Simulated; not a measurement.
# Au6Sn6K2, r2SCAN: a self-consistent calculation at fixed positions

Program: an electronic-structure code (development build), plane waves with its own PAW datasets. The cell is strained, with displaced atoms. It was generated, and needn't be a real material.

## Input

Lengths are in Å, energies in eV and positions fractional. Keys for the starting density, mixing and convergence are left out.

```yaml
crystal:
  lattice:
    - [4.633716, -0.011702, 0.031484]
    - [-0.019226, 7.886421, 0.045448]
    - [0.062615, 0.055013, 9.480145]
  atoms:
    - { symbol: Au, position: [0.240215, 0.244559, 0.070101] }
    - { symbol: Au, position: [0.752593, 0.759565, 0.923464] }
    - { symbol: Au, position: [0.238053, 0.5349, 0.575433] }
    - { symbol: Au, position: [0.24949, 0.96717, 0.572683] }
    - { symbol: Au, position: [0.75709, 0.462951, 0.420995] }
    - { symbol: Au, position: [0.757358, 0.029887, 0.419544] }
    - { symbol: Sn, position: [0.232247, 0.241302, 0.378056] }
    - { symbol: Sn, position: [0.745064, 0.762032, 0.615507] }
    - { symbol: Sn, position: [0.248521, 0.553594, 0.872332] }
    - { symbol: Sn, position: [0.234469, 0.944972, 0.883143] }
    - { symbol: Sn, position: [0.768312, 0.449966, 0.119561] }
    - { symbol: Sn, position: [0.756582, 0.04248, 0.115292] }
    - { symbol: K, position: [0.253753, 0.746097, 0.270441] }
    - { symbol: K, position: [0.747321, 0.253952, 0.73914] }
kpoints:
  mp_grid: { grid: [4, 3, 2], shift: [0.0, 0.5, 0.5] }
magnetization:
  spin_polarized: false
scf:
  occupations: { method: fermi_dirac }
  lower_state_search: "off"
hamiltonian:
  pseudopotentials: { kind: paw }
  xc: r2scan
basis:
  ecutwfc: 500
```

## Result

- Free energy: -118301.3923 eV per cell, -8450.0994 eV per atom (its zero depends on the PAW datasets)
- Energy extrapolated to zero smearing: -118301.3193 eV per cell
- Valence electrons: 216
- k-points at the start of the run: 12
- Spin: not polarised

Electrons near each atom are the smooth valence density's integral over a sphere (radii in Å: Au 1.40, Sn 1.40, K 1.40). The spheres may overlap, only waves up to 11 Å⁻¹ are summed, and the values aren't ionic charges.

| Atom | Electrons |
|---|---|
| Au 1 | 17.91 |
| Au 2 | 17.94 |
| Au 3 | 17.87 |
| Au 4 | 17.91 |
| Au 5 | 17.87 |
| Au 6 | 17.92 |
| Sn 7 | 12.18 |
| Sn 8 | 12.18 |
| Sn 9 | 12.19 |
| Sn 10 | 12.23 |
| Sn 11 | 12.17 |
| Sn 12 | 12.21 |
| K 13 | 7.85 |
| K 14 | 7.84 |

Long-wave Fourier components of the smooth valence density, as its integral over the cell times exp(-iG·r), in electrons:

| h k l | d, Å | Re | Im |
|---|---|---|---|
| 0 0 1 | 9.479 | -14.3 | -0.26 |
| 0 1 0 | 7.886 | 3.25 | 1.27 |
| 0 1 1 | 6.097 | -32.0 | -1.12 |
| 0 1 -1 | 6.028 | 33.7 | -0.06 |
| 0 0 2 | 4.739 | 45.1 | 2.94 |
| 1 0 0 | 4.633 | 7.21 | 0.07 |
| 1 0 1 | 4.185 | 16.0 | -0.98 |
| 1 0 -1 | 4.141 | -15.4 | 2.38 |
| 0 1 2 | 4.083 | -4.66 | 0.57 |
| 0 1 -2 | 4.042 | 11.2 | -0.36 |
| 1 -1 0 | 4.004 | 11.0 | 3.13 |
| 1 1 0 | 3.986 | -12.5 | -1.33 |
| 0 2 0 | 3.943 | 23.7 | 2.91 |
| 1 1 1 | 3.697 | -16.1 | 1.40 |

This state isn't known to be the ground state.
